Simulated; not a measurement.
# O7Mo2Cu2, PBE: a self-consistent calculation at fixed positions

Program: an electronic-structure code (development build), plane waves with its own PAW datasets. The cell is a crystal's, with a point defect. It was generated, and needn't be a real material.

## Input

Lengths are in Å, energies in eV and positions fractional. Keys for the starting density, mixing and convergence are left out.

```yaml
crystal:
  lattice:
    - [4.824804, 0.072347, -0.139499]
    - [-0.14672, 4.903936, 0.070901]
    - [-1.10557, 0.128101, 6.138362]
  atoms:
    - { symbol: O, position: [0.746288, 0.601217, 0.355924] }
    - { symbol: O, position: [0.235196, 0.400595, 0.603736] }
    - { symbol: Mo, position: [0.00672, 0.238208, 0.33395] }
    - { symbol: Mo, position: [0.979686, 0.7618, 0.669071] }
    - { symbol: O, position: [0.216686, 0.937631, 0.416098] }
    - { symbol: Cu, position: [0.515182, 0.214029, 0.85671] }
    - { symbol: Cu, position: [0.530108, 0.717213, 0.140814] }
    - { symbol: O, position: [0.277954, 0.463126, 0.171282] }
    - { symbol: O, position: [0.763201, 0.570374, 0.8511] }
    - { symbol: O, position: [0.723469, 0.106328, 0.096115] }
    - { symbol: O, position: [0.259471, 0.899502, 0.890037] }
kpoints:
  mp_grid: { grid: [4, 4, 3], shift: [0.0, 0.0, 0.0] }
magnetization:
  spin_polarized: false
scf:
  occupations: { method: fermi_dirac, width: 0.081 }
  lower_state_search: "off"
hamiltonian:
  pseudopotentials: { kind: paw }
  xc: pbe
total_charge: -2
basis:
  ecutwfc: 420
```

## Result

- Free energy: -27109.4603 eV per cell, -2464.4964 eV per atom (its zero depends on the PAW datasets)
- Energy extrapolated to zero smearing: -27109.4058 eV per cell
- Valence electrons: 110
- k-points at the start of the run: 26
- Spin: not polarised

Electrons near each atom are the smooth valence density's integral over a sphere (radii in Å: O 0.95, Mo 1.40, Cu 1.40). The spheres may overlap, only waves up to 11 Å⁻¹ are summed, and the values aren't ionic charges.

| Atom | Electrons |
|---|---|
| O 1 | 5.86 |
| O 2 | 5.68 |
| Mo 3 | 13.31 |
| Mo 4 | 13.01 |
| O 5 | 5.73 |
| Cu 6 | 19.43 |
| Cu 7 | 20.18 |
| O 8 | 5.67 |
| O 9 | 5.64 |
| O 10 | 5.85 |
| O 11 | 5.75 |

Long-wave Fourier components of the smooth valence density, as its integral over the cell times exp(-iG·r), in electrons:

| h k l | d, Å | Re | Im |
|---|---|---|---|
| 0 0 1 | 6.101 | 12.6 | -3.58 |
| 0 1 0 | 4.903 | -3.46 | 3.08 |
| 1 0 0 | 4.724 | -12.3 | 0.39 |
| 1 0 -1 | 4.172 | -34.0 | 7.56 |
| 0 1 1 | 3.894 | 9.14 | 4.33 |
| 0 1 -1 | 3.753 | -4.33 | -5.00 |
| 1 -1 0 | 3.414 | 5.31 | -5.18 |
| 1 0 1 | 3.412 | -27.6 | 8.94 |
| 1 1 0 | 3.390 | -2.87 | -3.38 |
| 1 -1 -1 | 3.229 | -46.2 | 10.1 |
| 1 1 -1 | 3.128 | 34.4 | 7.51 |
| 0 0 2 | 3.051 | -13.0 | 4.72 |
| 1 0 -2 | 2.842 | 1.06 | -5.20 |
| 1 1 1 | 2.822 | -26.7 | -1.64 |

This state isn't known to be the ground state.
